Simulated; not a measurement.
# Be8H4As2Cs2, a composed functional: a self-consistent calculation at fixed positions

Program: an electronic-structure code (development build), plane waves with its own PAW datasets. The cell is a known structure type with other elements put in, then strained and with its atoms displaced. It was generated, and needn't be a real material.

## Input

Lengths are in Å, energies in eV and positions fractional. Keys for the starting density, mixing and convergence are left out.

```yaml
crystal:
  lattice:
    - [8.246405, -0.155924, 0.015083]
    - [-0.125792, 6.536262, -0.03146]
    - [-1.540133, 0.006378, 4.734361]
  atoms:
    - { symbol: Be, position: [0.322836, 0.748577, 0.837959] }
    - { symbol: Be, position: [0.684754, 0.253717, 0.148831] }
    - { symbol: H, position: [0.336836, 0.752106, 0.181664] }
    - { symbol: H, position: [0.653048, 0.244959, 0.810239] }
    - { symbol: As, position: [0.239378, 0.755593, 0.526257] }
    - { symbol: As, position: [0.757636, 0.250912, 0.476126] }
    - { symbol: Be, position: [0.394606, 0.750867, 0.402789] }
    - { symbol: Be, position: [0.611069, 0.244425, 0.620951] }
    - { symbol: H, position: [0.006184, 0.502692, 0.494675] }
    - { symbol: H, position: [0.994599, 0.01116, 0.490161] }
    - { symbol: Be, position: [0.115208, 0.551593, 0.408681] }
    - { symbol: Be, position: [0.884233, 0.067167, 0.585587] }
    - { symbol: Be, position: [0.874955, 0.426538, 0.566678] }
    - { symbol: Be, position: [0.119298, 0.945089, 0.415752] }
    - { symbol: Cs, position: [0.256654, 0.253039, 0.996648] }
    - { symbol: Cs, position: [0.732358, 0.746495, 0.943245] }
kpoints:
  mp_grid: { grid: [3, 3, 4], shift: [0.0, 0.0, 0.0] }
magnetization:
  spin_polarized: false
scf:
  occupations: { method: fermi_dirac }
  lower_state_search: "off"
hamiltonian:
  pseudopotentials: { kind: paw }
  xc: { exchange: b88, correlation: lda }
basis:
  ecutwfc: 420
```

## Result

- Free energy: -22113.7756 eV per cell, -1382.1110 eV per atom (its zero depends on the PAW datasets)
- Energy extrapolated to zero smearing: -22113.6457 eV per cell
- Valence electrons: 68
- k-points at the start of the run: 19
- Spin: not polarised

Electrons near each atom are the smooth valence density's integral over a sphere (radii in Å: Be 1.31, H 0.66, As 1.40, Cs 1.40). The spheres may overlap, only waves up to 11 Å⁻¹ are summed, and the values aren't ionic charges.

| Atom | Electrons |
|---|---|
| Be 1 | 4.53 |
| Be 2 | 3.88 |
| H 3 | 0.88 |
| H 4 | 0.98 |
| As 5 | 15.98 |
| As 6 | 16.08 |
| Be 7 | 4.26 |
| Be 8 | 4.38 |
| H 9 | 0.91 |
| H 10 | 0.89 |
| Be 11 | 3.68 |
| Be 12 | 3.93 |
| Be 13 | 5.44 |
| Be 14 | 3.79 |
| Cs 15 | 6.74 |
| Cs 16 | 6.74 |

Long-wave Fourier components of the smooth valence density, as its integral over the cell times exp(-iG·r), in electrons:

| h k l | d, Å | Re | Im |
|---|---|---|---|
| 1 0 0 | 7.842 | 2.32 | 0.06 |
| 0 1 0 | 6.532 | 0.18 | -0.41 |
| 1 -1 0 | 5.119 | -20.9 | -0.06 |
| 1 1 0 | 4.925 | 20.9 | -0.92 |
| 1 0 -1 | 4.753 | -6.50 | 0.21 |
| 0 0 1 | 4.737 | -20.5 | 2.23 |
| 2 0 0 | 3.921 | -32.0 | -1.07 |
| 1 -1 -1 | 3.870 | 31.7 | -0.72 |
| 0 1 -1 | 3.852 | 2.73 | -0.31 |
| 1 1 -1 | 3.818 | -31.3 | 1.44 |
| 0 1 1 | 3.818 | -3.72 | 0.15 |
| 2 0 -1 | 3.616 | 11.0 | 1.46 |
| 1 0 1 | 3.595 | -5.00 | -0.79 |
| 2 -1 0 | 3.422 | -0.90 | -0.07 |

This state isn't known to be the ground state.
